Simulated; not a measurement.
# Tl2Ni2F8, PBE +U: a self-consistent calculation at fixed positions

Program: an electronic-structure code (development build), plane waves with its own PAW datasets. The cell is a known structure type with other elements put in, at an estimated volume. It was generated, and needn't be a real material.

## Input

Lengths are in Å, energies in eV and positions fractional. Keys for the starting density, mixing and convergence are left out.

```yaml
crystal:
  lattice:
    - [3.58669022, 3.58669022, 0.0]
    - [0.0, 3.58669022, 6.30383515]
    - [3.58669022, 0.0, 6.30383515]
  atoms:
    - { symbol: Tl, position: [0.25, 0.25, 0.25] }
    - { symbol: Tl, position: [0.75, 0.75, 0.75] }
    - { symbol: Ni, position: [0.0, 0.0, 0.0] }
    - { symbol: Ni, position: [0.5, 0.5, 0.5] }
    - { symbol: F, position: [0.25, 0.75, 0.25] }
    - { symbol: F, position: [0.75, 0.25, 0.75] }
    - { symbol: F, position: [0.25, 0.25, 0.75] }
    - { symbol: F, position: [0.75, 0.75, 0.25] }
    - { symbol: F, position: [0.36315, 0.63685, 0.63685] }
    - { symbol: F, position: [0.86315, 0.13685, 0.13685] }
    - { symbol: F, position: [0.13685, 0.86315, 0.86315] }
    - { symbol: F, position: [0.63685, 0.36315, 0.36315] }
kpoints:
  mp_grid: { grid: [4, 4, 4], shift: [0.0, 0.5, 0.5] }
magnetization:
  spin_polarized: true
scf:
  occupations: { method: fermi_dirac }
hamiltonian:
  pseudopotentials: { kind: paw }
  xc: pbe
  hubbard:
    projectors: all-electron-ortho-atomic
    sites:
      - { species: Ni, l: d, u_eff: 2.14 }
      - { species: F, l: p, u_eff: 0.0 }
    v: [{ species: [Ni, F], l: [d, p], v: 1.47, r_cut: 2.07 }]
basis:
  ecutwfc: 420
```

## Result

- Free energy: -41031.2436 eV per cell, -3419.2703 eV per atom (its zero depends on the PAW datasets)
- Energy extrapolated to zero smearing: -41031.2360 eV per cell
- Valence electrons: 118
- k-points at the start of the run: 32 (the crystal's symmetry wasn't imposed)
- Spin: collinear
- Total spin moment of the cell: about 0.0 μB

Electrons near each atom are the smooth valence density's integral over a sphere (radii in Å: Tl 1.40, Ni 1.38, F 0.96). The spheres may overlap, only waves up to 11 Å⁻¹ are summed, and the values aren't ionic charges. The spin moments are the program's own, from other spheres that don't overlap.

| Atom | Electrons | Spin moment, μB |
|---|---|---|
| Tl 1 | 11.08 | 0.00 |
| Tl 2 | 11.08 | 0.00 |
| Ni 3 | 20.06 | -0.56 |
| Ni 4 | 20.06 | 0.56 |
| F 5 | 6.80 | 0.00 |
| F 6 | 6.80 | 0.00 |
| F 7 | 6.80 | 0.00 |
| F 8 | 6.80 | 0.00 |
| F 9 | 6.73 | -0.01 |
| F 10 | 6.73 | 0.01 |
| F 11 | 6.73 | 0.01 |
| F 12 | 6.73 | -0.01 |

Long-wave Fourier components of the smooth valence density, as its integral over the cell times exp(-iG·r), in electrons:

| h k l | d, Å | Re | Im |
|---|---|---|---|
| 0 1 1 | 6.304 | 34.0 | 0.00 |
| 1 1 0 | 3.587 | 36.0 | 0.00 |
| 1 0 1 | 3.587 | 36.0 | 0.00 |
| 0 2 2 | 3.152 | 42.7 | 0.00 |
| 1 2 1 | 3.117 | 38.1 | 0.00 |
| 1 -1 0 | 3.117 | 38.1 | 0.00 |
| 1 0 -1 | 3.117 | 38.1 | 0.00 |
| 1 1 2 | 3.117 | 38.1 | 0.00 |
| 0 1 -1 | 2.536 | 35.7 | 0.00 |
| 2 1 1 | 2.536 | 35.7 | 0.00 |
| 1 -2 -1 | 2.368 | -4.80 | 0.00 |
| 1 3 2 | 2.368 | -4.80 | 0.00 |
| 1 -1 -2 | 2.368 | -4.80 | 0.00 |
| 1 2 3 | 2.368 | -4.80 | 0.00 |

This state isn't known to be the ground state.
